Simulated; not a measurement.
# Fe2Rb2S4, r2SCAN: a self-consistent calculation at fixed positions

Program: an electronic-structure code (development build), plane waves with its own PAW datasets. The cell is strained, with displaced atoms. It was generated, and needn't be a real material.

## Input

Lengths are in Å, energies in eV and positions fractional. Keys for the starting density, mixing and convergence are left out.

```yaml
crystal:
  lattice:
    - [3.823469, 6.010634, 0.092164]
    - [3.710196, -5.940861, -0.154496]
    - [2.168414, -0.086387, -5.159636]
  atoms:
    - { symbol: Fe, position: [0.020887, 0.019088, 0.73602] }
    - { symbol: Fe, position: [0.009274, 0.97786, 0.249227] }
    - { symbol: Rb, position: [0.379153, 0.640771, 0.773971] }
    - { symbol: Rb, position: [0.651245, 0.346377, 0.247297] }
    - { symbol: S, position: [0.327564, 0.099609, 0.852306] }
    - { symbol: S, position: [0.909577, 0.688132, 0.600466] }
    - { symbol: S, position: [0.70768, 0.900987, 0.124727] }
    - { symbol: S, position: [0.108406, 0.297885, 0.383792] }
kpoints:
  mp_grid: { grid: [3, 3, 4], shift: [0.0, 0.0, 0.0] }
magnetization:
  spin_polarized: false
scf:
  occupations: { method: fermi_dirac, width: 0.0373 }
  lower_state_search: "off"
hamiltonian:
  pseudopotentials: { kind: paw }
  xc: r2scan
basis:
  ecutwfc: 500
```

## Result

- Free energy: -19154.6062 eV per cell, -2394.3258 eV per atom (its zero depends on the PAW datasets)
- Energy extrapolated to zero smearing: -19154.5752 eV per cell
- Valence electrons: 74
- k-points at the start of the run: 19
- Spin: not polarised

Electrons near each atom are the smooth valence density's integral over a sphere (radii in Å: Fe 1.40, Rb 1.40, S 1.32). The spheres may overlap, only waves up to 11 Å⁻¹ are summed, and the values aren't ionic charges.

| Atom | Electrons |
|---|---|
| Fe 1 | 15.64 |
| Fe 2 | 15.64 |
| Rb 3 | 7.45 |
| Rb 4 | 7.45 |
| S 5 | 5.22 |
| S 6 | 5.26 |
| S 7 | 5.23 |
| S 8 | 5.29 |

Long-wave Fourier components of the smooth valence density, as its integral over the cell times exp(-iG·r), in electrons:

| h k l | d, Å | Re | Im |
|---|---|---|---|
| 1 0 0 | 6.075 | 24.0 | -1.90 |
| 1 -1 0 | 5.971 | 30.9 | -3.16 |
| 0 1 0 | 5.901 | 24.8 | -0.23 |
| 0 0 1 | 5.138 | -1.18 | -0.03 |
| 0 1 1 | 4.824 | -2.52 | 0.75 |
| 1 0 1 | 4.764 | 3.78 | -1.50 |
| 1 -1 -1 | 3.977 | 1.43 | 0.79 |
| 1 -1 1 | 3.817 | -4.52 | 1.97 |
| 1 1 1 | 3.605 | 5.63 | -0.21 |
| 2 -1 0 | 3.501 | 31.1 | -6.17 |
| 1 1 0 | 3.459 | 23.1 | -1.91 |
| 1 0 -1 | 3.412 | -17.4 | 1.78 |
| 1 -2 0 | 3.401 | 30.5 | -3.79 |
| 0 1 -1 | 3.329 | 8.72 | 0.83 |

This state isn't known to be the ground state.
